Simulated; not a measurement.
# Rb4, r2SCAN: a self-consistent calculation at fixed positions

Program: an electronic-structure code (development build), plane waves with its own PAW datasets. The cell matches entry 1527588 of the Crystallography Open Database, at 1.007 times its volume per atom.

## Input

Lengths are in Å, energies in eV and positions fractional. Keys for the starting density, mixing and convergence are left out.

```yaml
crystal:
  lattice:
    - [12.28826907, 0.0, 0.0]
    - [-5.75918897, 15.82324125, 0.0]
    - [-1.41047479, -0.51337101, 7.51928807]
  atoms:
    - { symbol: Rb, position: [0.9939, 0.2475, 0.3318] }
    - { symbol: Rb, position: [0.0061, 0.7525, 0.6682] }
    - { symbol: Rb, position: [0.9935, 0.2482, 0.8285] }
    - { symbol: Rb, position: [0.0065, 0.7518, 0.1715] }
kpoints:
  mp_grid: { grid: [2, 2, 3], shift: [0.0, 0.0, 0.5] }
magnetization:
  spin_polarized: false
scf:
  occupations: { method: fermi_dirac }
  lower_state_search: "off"
hamiltonian:
  pseudopotentials: { kind: paw }
  xc: r2scan
basis:
  ecutwfc: 500
```

## Result

- Free energy: -13109.5192 eV per cell, -3277.3798 eV per atom (its zero depends on the PAW datasets)
- Energy extrapolated to zero smearing: -13109.4354 eV per cell
- Valence electrons: 36
- k-points at the start of the run: 8
- Spin: not polarised

Electrons near each atom are the smooth valence density's integral over a sphere (radii in Å: Rb 1.40). The spheres may overlap, only waves up to 11 Å⁻¹ are summed, and the values aren't ionic charges.

| Atom | Electrons |
|---|---|
| Rb 1 | 7.44 |
| Rb 2 | 7.44 |
| Rb 3 | 7.44 |
| Rb 4 | 7.44 |

Long-wave Fourier components of the smooth valence density, as its integral over the cell times exp(-iG·r), in electrons:

| h k l | d, Å | Re | Im |
|---|---|---|---|
| 0 1 0 | 15.787 | 0.47 | 0.00 |
| 1 0 0 | 11.324 | 33.2 | 0.00 |
| 1 -1 0 | 11.238 | -0.86 | 0.00 |
| 1 1 0 | 7.980 | 1.64 | 0.00 |
| 0 2 0 | 7.893 | -30.7 | 0.00 |
| 1 -2 0 | 7.890 | -30.7 | 0.00 |
| 0 0 1 | 7.519 | -0.27 | 0.00 |
| 0 1 -1 | 6.976 | -0.18 | 0.00 |
| 1 0 -1 | 6.919 | -0.23 | 0.00 |
| 1 -1 -1 | 6.718 | 0.10 | 0.00 |
| 0 1 1 | 6.616 | 0.11 | 0.00 |
| 2 -1 0 | 6.039 | -1.85 | 0.00 |
| 1 1 -1 | 6.014 | -0.16 | 0.00 |
| 1 -1 1 | 5.867 | -0.17 | 0.00 |

This state isn't known to be the ground state.
